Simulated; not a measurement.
# Ta2Zn2Sn2, r2SCAN: a self-consistent calculation at fixed positions

Program: an electronic-structure code (development build), plane waves with its own PAW datasets. The cell is a known structure type with other elements put in, at an estimated volume. It was generated, and needn't be a real material.

## Input

Lengths are in Å, energies in eV and positions fractional. Keys for the starting density, mixing and convergence are left out.

```yaml
crystal:
  lattice:
    - [4.403673, 0.0, 0.0]
    - [-2.201836, 3.813694, 0.0]
    - [0.0, 0.0, 7.216158]
  atoms:
    - { symbol: Ta, position: [0.0, 0.0, 0.247] }
    - { symbol: Ta, position: [0.0, 0.0, 0.747] }
    - { symbol: Zn, position: [0.3333, 0.6667, 0.0518] }
    - { symbol: Zn, position: [0.6666, 0.3333, 0.5518] }
    - { symbol: Sn, position: [0.3333, 0.6667, 0.467] }
    - { symbol: Sn, position: [0.6666, 0.3333, 0.967] }
kpoints:
  mp_grid: { grid: [5, 5, 3], shift: [0.0, 0.0, 0.0] }
magnetization:
  spin_polarized: false
scf:
  occupations: { method: tetrahedron }
  lower_state_search: "off"
hamiltonian:
  pseudopotentials: { kind: paw }
  xc: r2scan
basis:
  ecutwfc: 500
```

## Result

- Free energy: -38613.6581 eV per cell, -6435.6097 eV per atom (its zero depends on the PAW datasets)
- Valence electrons: 78
- k-points at the start of the run: 24
- Spin: not polarised

Electrons near each atom are the smooth valence density's integral over a sphere (radii in Å: Ta 1.40, Zn 1.40, Sn 1.40). The spheres may overlap, only waves up to 11 Å⁻¹ are summed, and the values aren't ionic charges.

| Atom | Electrons |
|---|---|
| Ta 1 | 10.89 |
| Ta 2 | 10.89 |
| Zn 3 | 11.47 |
| Zn 4 | 11.47 |
| Sn 5 | 12.44 |
| Sn 6 | 12.44 |

Long-wave Fourier components of the smooth valence density, as its integral over the cell times exp(-iG·r), in electrons:

| h k l | d, Å | Re | Im |
|---|---|---|---|
| 0 1 0 | 3.814 | -2.68 | 0.00 |
| 1 0 0 | 3.814 | -2.69 | -0.01 |
| 1 -1 0 | 3.814 | -2.69 | -0.01 |
| 0 0 2 | 3.608 | 16.2 | -4.24 |
| 0 1 1 | 3.372 | 8.19 | -0.46 |
| 0 1 -1 | 3.372 | -8.19 | -0.46 |
| 1 0 1 | 3.372 | -8.19 | 0.46 |
| 1 0 -1 | 3.372 | 8.19 | 0.47 |
| 1 -1 1 | 3.372 | 8.19 | -0.46 |
| 1 -1 -1 | 3.372 | -8.19 | -0.47 |
| 0 1 2 | 2.621 | -23.5 | 1.43 |
| 0 1 -2 | 2.621 | -23.5 | -1.43 |
| 1 0 2 | 2.621 | -23.5 | 1.42 |
| 1 0 -2 | 2.621 | -23.5 | -1.43 |

This state isn't known to be the ground state.
